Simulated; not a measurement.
# KLaO2, a composed functional: a self-consistent calculation at fixed positions

Program: an electronic-structure code (development build), plane waves with its own PAW datasets. The cell is strained, with displaced atoms. It was generated, and needn't be a real material.

## Input

Lengths are in Å, energies in eV and positions fractional. Keys for the starting density, mixing and convergence are left out.

```yaml
crystal:
  lattice:
    - [3.577604, -0.008458, -0.008729]
    - [-1.796127, 3.280489, 0.051074]
    - [-1.805958, 1.187228, 6.317219]
  atoms:
    - { symbol: K, position: [0.038383, 0.989137, 0.003191] }
    - { symbol: La, position: [0.492178, 0.484966, 0.508018] }
    - { symbol: O, position: [0.246525, 0.762778, 0.70608] }
    - { symbol: O, position: [0.759208, 0.243305, 0.267767] }
kpoints:
  mp_grid: { grid: [4, 3, 2], shift: [0, 0, 0] }
magnetization:
  spin_polarized: false
scf:
  occupations: { method: fermi_dirac }
hamiltonian:
  pseudopotentials: { kind: paw }
  xc:
    exchange: hjs_pbesol
    correlation: pbesol
    exx: { coeff: 0.173, omega: 0.217 }
basis:
  ecutwfc: 420
```

## Result

The hybrid ran on the mesh above. Its free energy and density were then corrected to a 6×6×3 mesh, by adding the change that a PBEsol run showed between the two meshes.

- Free energy: -8831.1740 eV per cell, -2207.7935 eV per atom (its zero depends on the PAW datasets)
- Valence electrons: 32
- k-points at the start of the run: 14
- Spin: not polarised

Electrons near each atom are the smooth valence density's integral over a sphere (radii in Å: K 1.40, La 1.40, O 0.95). The spheres may overlap, only waves up to 11 Å⁻¹ are summed, and the values aren't ionic charges.

| Atom | Electrons |
|---|---|
| K 1 | 7.91 |
| La 2 | 8.19 |
| O 3 | 5.64 |
| O 4 | 5.59 |

Long-wave Fourier components of the smooth valence density, as the integral over the cell of the density times exp(-iG·r), in electrons:

| h k l | d, Å | Re | Im |
|---|---|---|---|
| 0 0 1 | 6.295 | -2.95 | 0.03 |
| 0 1 0 | 3.212 | 1.51 | -0.07 |
| 0 0 2 | 3.148 | 0.97 | -2.09 |
| 0 1 1 | 3.122 | 0.16 | -0.14 |
| 1 -1 -1 | 3.112 | 1.65 | -1.59 |
| 1 0 0 | 3.096 | 1.23 | -1.46 |
| 1 -1 0 | 2.969 | -0.33 | -1.71 |
| 1 0 -1 | 2.966 | -0.13 | 0.19 |
| 0 1 -1 | 2.656 | 15.8 | 0.04 |
| 1 -1 -2 | 2.640 | 15.4 | -2.31 |
| 1 0 1 | 2.623 | 15.5 | -0.63 |
| 0 1 2 | 2.510 | 3.86 | 0.52 |
| 1 0 -2 | 2.401 | 3.88 | -1.65 |
| 1 -1 1 | 2.396 | 3.40 | -0.84 |

This state isn't known to be the ground state.
